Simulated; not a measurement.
# CoO3Ba, r2SCAN: a self-consistent calculation at fixed positions

Program: an electronic-structure code (development build), plane waves with its own PAW datasets. The cell is a known structure type with other elements put in, at an estimated volume. It was generated, and needn't be a real material.

## Input

Lengths are in Å, energies in eV and positions fractional. Keys for the starting density, mixing and convergence are left out.

```yaml
crystal:
  lattice:
    - [3.7881932, 0.0, 0.0]
    - [0.0, 3.7881932, 0.0]
    - [0.0, 0.0, 3.7881932]
  atoms:
    - { symbol: Co, position: [0.0, 0.0, 0.0], spin: 5.0 }
    - { symbol: O, position: [0.5, 0.0, 0.0] }
    - { symbol: O, position: [0.0, 0.5, 0.0] }
    - { symbol: O, position: [0.0, 0.0, 0.5] }
    - { symbol: Ba, position: [0.5, 0.5, 0.5] }
kpoints:
  mp_grid: { grid: [5, 5, 5], shift: [0.0, 0.0, 0.0] }
magnetization:
  spin_polarized: true
scf:
  occupations: { method: fermi_dirac }
hamiltonian:
  pseudopotentials: { kind: paw }
  xc: r2scan
basis:
  ecutwfc: 500
```

## Result

- Free energy: -12802.9558 eV per cell, -2560.5912 eV per atom (its zero depends on the PAW datasets)
- Energy extrapolated to zero smearing: -12802.9024 eV per cell
- Valence electrons: 45
- k-points at the start of the run: 10
- Spin: collinear
- Total spin moment of the cell: about 2.4 μB

Electrons near each atom are the smooth valence density's integral over a sphere (radii in Å: Co 1.39, O 0.95, Ba 1.40). The spheres may overlap, only waves up to 11 Å⁻¹ are summed, and the values aren't ionic charges. The spin moments are the program's own, from other spheres that don't overlap.

| Atom | Electrons | Spin moment, μB |
|---|---|---|
| Co 1 | 17.85 | 1.86 |
| O 2 | 5.72 | 0.12 |
| O 3 | 5.72 | 0.12 |
| O 4 | 5.72 | 0.12 |
| Ba 5 | 7.55 | 0.03 |

Long-wave Fourier components of the smooth valence density, as the integral over the cell of the density times exp(-iG·r), in electrons:

| h k l | d, Å | Re | Im |
|---|---|---|---|
| 0 0 1 | 3.788 | 13.7 | 0.00 |
| 0 1 0 | 3.788 | 13.7 | 0.00 |
| 1 0 0 | 3.788 | 13.7 | 0.00 |
| 0 1 1 | 2.679 | 10.2 | 0.00 |
| 0 1 -1 | 2.679 | 10.2 | 0.00 |
| 1 0 1 | 2.679 | 10.2 | 0.00 |
| 1 0 -1 | 2.679 | 10.2 | 0.00 |
| 1 1 0 | 2.679 | 10.2 | 0.00 |
| 1 -1 0 | 2.679 | 10.2 | 0.00 |
| 1 1 1 | 2.187 | -1.48 | 0.00 |
| 1 1 -1 | 2.187 | -1.48 | 0.00 |
| 1 -1 1 | 2.187 | -1.48 | 0.00 |
| 1 -1 -1 | 2.187 | -1.48 | 0.00 |
| 0 0 2 | 1.894 | 18.1 | 0.00 |

This state isn't known to be the ground state.
